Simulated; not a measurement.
# La3Mg3Au3, a composed functional: a self-consistent calculation at fixed positions

Program: an electronic-structure code (development build), plane waves with its own PAW datasets. The cell matches entry 7704961 of the Crystallography Open Database, at 0.978 times its volume per atom.

## Input

Lengths are in Å, energies in eV and positions fractional. Keys for the starting density, mixing and convergence are left out.

```yaml
crystal:
  lattice:
    - [7.740971, 0.0, 0.0]
    - [-3.870485, 6.703878, 0.0]
    - [0.0, 0.0, 4.223801]
  atoms:
    - { symbol: La, position: [0.58449, 0.0, 0.0] }
    - { symbol: La, position: [0.41551, 0.41551, 0.0] }
    - { symbol: La, position: [0.0, 0.58449, 0.0] }
    - { symbol: Mg, position: [0.239, 0.0, 0.5] }
    - { symbol: Mg, position: [0.761, 0.761, 0.5] }
    - { symbol: Mg, position: [0.0, 0.239, 0.5] }
    - { symbol: Au, position: [0.3333, 0.6667, 0.5] }
    - { symbol: Au, position: [0.6667, 0.3333, 0.5] }
    - { symbol: Au, position: [0.0, 0.0, 0.0] }
kpoints:
  mp_grid: { grid: [2, 2, 3], shift: [0, 0, 0] }
magnetization:
  spin_polarized: false
scf:
  occupations: { method: fermi_dirac }
hamiltonian:
  pseudopotentials: { kind: paw }
  xc:
    exchange: pbe
    correlation: pbe
    exx: { coeff: 0.397, omega: 0.124 }
basis:
  ecutwfc: 420
```

## Result

The hybrid ran on the mesh above. Its free energy and density were then corrected to a 3×3×4 mesh, by adding the change that a PBE run showed between the two meshes.

- Free energy: -64012.5399 eV per cell, -7112.5044 eV per atom (its zero depends on the PAW datasets)
- Valence electrons: 120
- k-points at the start of the run: 6
- Spin: not polarised

Electrons near each atom are the smooth valence density's integral over a sphere (radii in Å: La 1.40, Mg 1.40, Au 1.40). The spheres may overlap, only waves up to 11 Å⁻¹ are summed, and the values aren't ionic charges.

| Atom | Electrons |
|---|---|
| La 1 | 8.14 |
| La 2 | 8.14 |
| La 3 | 8.14 |
| Mg 4 | 9.01 |
| Mg 5 | 9.01 |
| Mg 6 | 9.01 |
| Au 7 | 17.98 |
| Au 8 | 17.98 |
| Au 9 | 17.97 |

Long-wave Fourier components of the smooth valence density, as its integral over the cell times exp(-iG·r), in electrons:

| h k l | d, Å | Re | Im |
|---|---|---|---|
| 0 1 0 | 6.704 | 4.15 | 0.00 |
| 1 0 0 | 6.704 | 4.15 | 0.00 |
| 1 -1 0 | 6.704 | 4.14 | 0.00 |
| 0 0 1 | 4.224 | -20.5 | 0.00 |
| 1 1 0 | 3.870 | 28.6 | -4.06 |
| 2 -1 0 | 3.870 | 28.6 | 4.06 |
| 1 -2 0 | 3.870 | 28.6 | -4.06 |
| 0 1 1 | 3.574 | 14.6 | 0.00 |
| 0 1 -1 | 3.574 | 14.6 | 0.00 |
| 1 0 1 | 3.574 | 14.6 | 0.00 |
| 1 0 -1 | 3.574 | 14.6 | 0.00 |
| 1 -1 1 | 3.574 | 14.6 | 0.00 |
| 1 -1 -1 | 3.574 | 14.6 | 0.00 |
| 0 2 0 | 3.352 | 1.91 | 0.00 |

This state isn't known to be the ground state.
